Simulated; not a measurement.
# CoSb, PBE: a self-consistent calculation at fixed positions

Program: an electronic-structure code (development build), plane waves with its own PAW datasets. The cell is a known structure type with other elements put in, then strained and with its atoms displaced. It was generated, and needn't be a real material.

## Input

Lengths are in Å, energies in eV and positions fractional. Keys for the starting density, mixing and convergence are left out.

```yaml
crystal:
  lattice:
    - [0.090049, 2.760015, 2.755215]
    - [2.744638, -0.032827, 2.878091]
    - [2.632239, 2.770492, 0.079572]
  atoms:
    - { symbol: Co, position: [0.009585, 0.005993, 0.986039] }
    - { symbol: Sb, position: [0.499732, 0.517348, 0.518114] }
kpoints:
  mp_grid: { grid: [6, 6, 6], shift: [0.5, 0.5, 0.0] }
magnetization:
  spin_polarized: false
scf:
  occupations: { method: fermi_dirac }
  lower_state_search: "off"
hamiltonian:
  pseudopotentials: { kind: paw }
  xc: pbe
basis:
  ecutwfc: 420
```

## Result

- Free energy: -11609.8572 eV per cell, -5804.9286 eV per atom (its zero depends on the PAW datasets)
- Energy extrapolated to zero smearing: -11609.8121 eV per cell
- Valence electrons: 32
- k-points at the start of the run: 108
- Spin: not polarised

Electrons near each atom are the smooth valence density's integral over a sphere (radii in Å: Co 1.39, Sb 1.40). The spheres may overlap, only waves up to 11 Å⁻¹ are summed, and the values aren't ionic charges.

| Atom | Electrons |
|---|---|
| Co 1 | 16.47 |
| Sb 2 | 13.07 |

Long-wave Fourier components of the smooth valence density, as the integral over the cell of the density times exp(-iG·r), in electrons:

| h k l | d, Å | Re | Im |
|---|---|---|---|
| 0 1 0 | 3.258 | 3.74 | 0.55 |
| 1 1 1 | 3.208 | 3.94 | 1.95 |
| 0 0 1 | 3.080 | 3.75 | 2.18 |
| 1 0 0 | 3.066 | 3.73 | -0.79 |
| 1 0 1 | 2.781 | 20.3 | -0.58 |
| 1 1 0 | 2.771 | 20.2 | -2.05 |
| 0 1 1 | 2.638 | 19.3 | -1.11 |
| 1 2 1 | 1.986 | 15.0 | -2.31 |
| 0 1 -1 | 1.978 | 15.2 | -1.16 |
| 2 1 1 | 1.948 | 14.9 | -1.89 |
| 1 -1 0 | 1.921 | 14.8 | 0.40 |
| 1 1 2 | 1.907 | 14.4 | -1.08 |
| 1 0 -1 | 1.843 | 14.1 | -0.71 |
| 1 2 0 | 1.708 | 3.51 | -0.08 |

This state isn't known to be the ground state. Spin polarisation was switched off, and a magnetic state may lie much lower.
